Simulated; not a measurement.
# LiCs2As6Ga, r2SCAN: a self-consistent calculation at fixed positions

Program: an electronic-structure code (development build), plane waves with its own PAW datasets. The cell is a known structure type with other elements put in, at an estimated volume. It was generated, and needn't be a real material.

## Input

Lengths are in Å, energies in eV and positions fractional. Keys for the starting density, mixing and convergence are left out.

```yaml
crystal:
  lattice:
    - [3.445237, 5.967322, 0.0]
    - [-3.445237, 5.967322, 0.0]
    - [0.0, 0.0, 5.608089]
  atoms:
    - { symbol: Li, position: [0.0, 0.0, 0.5] }
    - { symbol: Cs, position: [0.3333, 0.3333, 0.2699] }
    - { symbol: Cs, position: [0.6666, 0.6667, 0.7301] }
    - { symbol: As, position: [0.1388, 0.1392, 0.7618] }
    - { symbol: As, position: [0.722, 0.1388, 0.7618] }
    - { symbol: As, position: [0.1392, 0.722, 0.7618] }
    - { symbol: As, position: [0.278, 0.8608, 0.2382] }
    - { symbol: As, position: [0.8608, 0.8612, 0.2382] }
    - { symbol: As, position: [0.8612, 0.278, 0.2382] }
    - { symbol: Ga, position: [0.0, 0.0, 0.0] }
kpoints:
  mp_grid: { grid: [3, 3, 3], shift: [0.0, 0.0, 0.0] }
magnetization:
  spin_polarized: false
scf:
  occupations: { method: gaussian, width: 0.0201 }
  lower_state_search: "off"
hamiltonian:
  pseudopotentials: { kind: paw }
  xc: r2scan
basis:
  ecutwfc: 500
```

## Result

- Free energy: -44545.9250 eV per cell, -4454.5925 eV per atom (its zero depends on the PAW datasets)
- Energy extrapolated to zero smearing: -44545.9245 eV per cell
- Valence electrons: 124
- k-points at the start of the run: 10
- Spin: not polarised

Electrons near each atom are the smooth valence density's integral over a sphere (radii in Å: Li 1.40, Cs 1.40, As 1.40, Ga 1.40). The spheres may overlap, only waves up to 11 Å⁻¹ are summed, and the values aren't ionic charges.

| Atom | Electrons |
|---|---|
| Li 1 | 4.49 |
| Cs 2 | 6.73 |
| Cs 3 | 6.73 |
| As 4 | 14.18 |
| As 5 | 14.18 |
| As 6 | 14.18 |
| As 7 | 14.18 |
| As 8 | 14.18 |
| As 9 | 14.18 |
| Ga 10 | 14.20 |

Long-wave Fourier components of the smooth valence density, as its integral over the cell times exp(-iG·r), in electrons:

| h k l | d, Å | Re | Im |
|---|---|---|---|
| 0 1 0 | 5.967 | 37.3 | 0.00 |
| 1 0 0 | 5.967 | 37.3 | 0.00 |
| 1 1 0 | 5.967 | 37.3 | 0.00 |
| 0 0 1 | 5.608 | 13.2 | 0.00 |
| 0 1 1 | 4.087 | 15.3 | 0.00 |
| 0 1 -1 | 4.087 | 5.94 | 0.00 |
| 1 1 1 | 4.087 | 5.94 | 0.00 |
| 1 1 -1 | 4.087 | 15.3 | 0.00 |
| 1 0 1 | 4.087 | 15.3 | 0.00 |
| 1 0 -1 | 4.087 | 5.94 | 0.00 |
| 1 2 0 | 3.445 | 3.32 | 0.10 |
| 1 -1 0 | 3.445 | 3.32 | 0.10 |
| 2 1 0 | 3.445 | 3.32 | -0.10 |
| 0 2 0 | 2.984 | -17.7 | 0.00 |

This state isn't known to be the ground state.
